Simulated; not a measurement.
# Si4Cm4, PBE: a self-consistent calculation at fixed positions

Program: an electronic-structure code (development build), plane waves with its own PAW datasets. The cell matches entry 1536275 of the Crystallography Open Database, at 0.981 times its volume per atom.

## Input

Lengths are in Å, energies in eV and positions fractional. Keys for the starting density, mixing and convergence are left out.

```yaml
crystal:
  lattice:
    - [5.91502616, 0.0, 0.0]
    - [0.0, 8.21586603, 0.0]
    - [0.0, 0.0, 3.88837964]
  atoms:
    - { symbol: Si, position: [0.611, 0.25, 0.028] }
    - { symbol: Si, position: [0.889, 0.75, 0.528] }
    - { symbol: Si, position: [0.111, 0.25, 0.472] }
    - { symbol: Si, position: [0.389, 0.75, 0.972] }
    - { symbol: Cm, position: [0.125, 0.25, 0.18] }
    - { symbol: Cm, position: [0.375, 0.75, 0.68] }
    - { symbol: Cm, position: [0.625, 0.25, 0.32] }
    - { symbol: Cm, position: [0.875, 0.75, 0.82] }
kpoints:
  mp_grid: { grid: [3, 3, 5], shift: [0.5, 0.0, 0.5] }
magnetization:
  spin_polarized: true
scf:
  occupations: { method: methfessel_paxton, width: 0.0236 }
hamiltonian:
  pseudopotentials: { kind: paw }
  xc: pbe
basis:
  ecutwfc: 420
```

## Result

- Free energy: -66983.2438 eV per cell, -8372.9055 eV per atom (its zero depends on the PAW datasets)
- Energy extrapolated to zero smearing: -66983.2437 eV per cell
- Valence electrons: 88
- k-points at the start of the run: 12
- Spin: collinear
- Total spin moment of the cell: about 10.0 μB

Electrons near each atom are the smooth valence density's integral over a sphere (radii in Å: Si 1.40, Cm 1.40). The spheres may overlap, only waves up to 11 Å⁻¹ are summed, and the values aren't ionic charges. The spin moments are the program's own, from other spheres that don't overlap.

| Atom | Electrons | Spin moment, μB |
|---|---|---|
| Si 1 | 13.20 | 0.03 |
| Si 2 | 13.20 | 0.03 |
| Si 3 | 13.20 | 0.03 |
| Si 4 | 13.20 | 0.03 |
| Cm 5 | 17.63 | 1.04 |
| Cm 6 | 17.63 | 1.04 |
| Cm 7 | 17.63 | 1.04 |
| Cm 8 | 17.63 | 1.04 |

Long-wave Fourier components of the smooth valence density, as its integral over the cell times exp(-iG·r), in electrons:

| h k l | d, Å | Re | Im |
|---|---|---|---|
| 0 2 0 | 4.108 | -60.6 | 0.00 |
| 0 1 1 | 3.515 | -43.6 | 0.00 |
| 0 1 -1 | 3.515 | 43.6 | 0.00 |
| 1 0 1 | 3.249 | 7.03 | 0.00 |
| 1 0 -1 | 3.249 | 7.03 | 0.00 |
| 1 1 1 | 3.022 | -7.72 | 0.00 |
| 1 1 -1 | 3.022 | -7.72 | 0.00 |
| 1 -1 1 | 3.022 | 7.72 | 0.00 |
| 1 -1 -1 | 3.022 | 7.72 | 0.00 |
| 2 0 0 | 2.958 | 0.95 | 0.00 |
| 2 1 0 | 2.783 | -41.3 | 0.00 |
| 2 -1 0 | 2.783 | 41.3 | 0.00 |
| 1 2 1 | 2.548 | -7.01 | 0.00 |
| 1 2 -1 | 2.548 | -7.01 | 0.00 |

This state isn't known to be the ground state. An open f shell has many self-consistent states, and a run often ends in a higher one.
